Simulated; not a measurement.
# CsAu, LDA: a self-consistent calculation at fixed positions

Program: an electronic-structure code (development build), plane waves with its own PAW datasets. The cell matches entry 1510100 of the Crystallography Open Database, at 1.034 times its volume per atom.

## Input

Lengths are in Å, energies in eV and positions fractional. Keys for the starting density, mixing and convergence are left out.

```yaml
crystal:
  lattice:
    - [4.30989069, 0.0, 0.0]
    - [0.0, 4.30989069, 0.0]
    - [0.0, 0.0, 4.30989069]
  atoms:
    - { symbol: Cs, position: [0.5, 0.5, 0.5] }
    - { symbol: Au, position: [0.0, 0.0, 0.0] }
kpoints:
  mp_grid: { grid: [4, 4, 4], shift: [0.5, 0.5, 0.5] }
magnetization:
  spin_polarized: false
scf:
  occupations: { method: gaussian, width: 0.0152 }
  lower_state_search: "off"
hamiltonian:
  pseudopotentials: { kind: paw }
  xc: lda
basis:
  ecutwfc: 420
```

## Result

- Free energy: -18370.0785 eV per cell, -9185.0392 eV per atom (its zero depends on the PAW datasets)
- Energy extrapolated to zero smearing: -18370.0785 eV per cell
- Valence electrons: 28
- k-points at the start of the run: 4
- Spin: not polarised

Electrons near each atom are the smooth valence density's integral over a sphere (radii in Å: Cs 1.40, Au 1.40). The spheres may overlap, only waves up to 11 Å⁻¹ are summed, and the values aren't ionic charges.

| Atom | Electrons |
|---|---|
| Cs 1 | 6.66 |
| Au 2 | 17.73 |

Long-wave Fourier components of the smooth valence density, as its integral over the cell times exp(-iG·r), in electrons:

| h k l | d, Å | Re | Im |
|---|---|---|---|
| 0 0 1 | 4.310 | 9.96 | 0.00 |
| 0 1 0 | 4.310 | 9.96 | 0.00 |
| 1 0 0 | 4.310 | 9.96 | 0.00 |
| 0 1 1 | 3.048 | 15.0 | 0.00 |
| 0 1 -1 | 3.048 | 15.0 | 0.00 |
| 1 0 1 | 3.048 | 15.0 | 0.00 |
| 1 0 -1 | 3.048 | 15.0 | 0.00 |
| 1 1 0 | 3.048 | 15.0 | 0.00 |
| 1 -1 0 | 3.048 | 15.0 | 0.00 |
| 1 1 1 | 2.488 | 7.79 | 0.00 |
| 1 1 -1 | 2.488 | 7.79 | 0.00 |
| 1 -1 1 | 2.488 | 7.79 | 0.00 |
| 1 -1 -1 | 2.488 | 7.79 | 0.00 |
| 0 0 2 | 2.155 | 8.95 | 0.00 |

This state isn't known to be the ground state.
